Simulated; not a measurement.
# Be3Pd4, PBE: a self-consistent calculation at fixed positions

Program: an electronic-structure code (development build), plane waves with its own PAW datasets. The cell is a crystal's, with a point defect. It was generated, and needn't be a real material.

## Input

Lengths are in Å, energies in eV and positions fractional. Keys for the starting density, mixing and convergence are left out.

```yaml
crystal:
  lattice:
    - [2.806285, 2.849652, -2.747244]
    - [-2.774135, 2.732548, 2.66229]
    - [2.803372, -0.026402, 2.717929]
  atoms:
    - { symbol: Be, position: [0.92524, 0.029978, 0.883233] }
    - { symbol: Be, position: [0.541774, 0.506778, 0.953009] }
    - { symbol: Be, position: [0.256648, 0.759148, 0.536613] }
    - { symbol: Pd, position: [0.272749, 0.234028, 0.544086] }
    - { symbol: Pd, position: [0.784509, 0.758597, 0.507956] }
    - { symbol: Pd, position: [0.497956, 0.021154, 0.985739] }
    - { symbol: Pd, position: [0.966877, 0.512504, 0.954782] }
kpoints:
  mp_grid: { grid: [4, 4, 5], shift: [0.0, 0.5, 0.5] }
magnetization:
  spin_polarized: false
scf:
  occupations: { method: fermi_dirac }
  lower_state_search: "off"
hamiltonian:
  pseudopotentials: { kind: paw }
  xc: pbe
basis:
  ecutwfc: 420
```

## Result

- Free energy: -28170.4936 eV per cell, -4024.3562 eV per atom (its zero depends on the PAW datasets)
- Energy extrapolated to zero smearing: -28170.4636 eV per cell
- Valence electrons: 78
- k-points at the start of the run: 40
- Spin: not polarised

Electrons near each atom are the smooth valence density's integral over a sphere (radii in Å: Be 1.31, Pd 1.40). The spheres may overlap, only waves up to 11 Å⁻¹ are summed, and the values aren't ionic charges.

| Atom | Electrons |
|---|---|
| Be 1 | 3.33 |
| Be 2 | 2.73 |
| Be 3 | 2.45 |
| Pd 4 | 17.66 |
| Pd 5 | 17.77 |
| Pd 6 | 17.68 |
| Pd 7 | 17.68 |

Long-wave Fourier components of the smooth valence density, as its integral over the cell times exp(-iG·r), in electrons:

| h k l | d, Å | Re | Im |
|---|---|---|---|
| 1 0 0 | 4.598 | 0.64 | 2.41 |
| 0 1 0 | 4.468 | 2.25 | 0.19 |
| 0 0 1 | 3.902 | 0.60 | 10.9 |
| 1 -1 0 | 3.883 | 0.84 | -11.1 |
| 1 0 1 | 2.985 | 0.08 | 4.78 |
| 0 1 -1 | 2.983 | -3.96 | -0.09 |
| 1 0 -1 | 2.965 | -3.53 | 0.75 |
| 0 1 1 | 2.897 | 0.77 | -3.21 |
| 1 -1 1 | 2.797 | -39.1 | -0.22 |
| 1 1 0 | 2.790 | -41.8 | 3.24 |
| 1 -1 -1 | 2.710 | -41.3 | -0.03 |
| 2 -1 0 | 2.376 | 0.81 | -2.35 |
| 1 -2 0 | 2.321 | 1.70 | 0.71 |
| 2 0 0 | 2.299 | 0.42 | 10.2 |

This state isn't known to be the ground state.
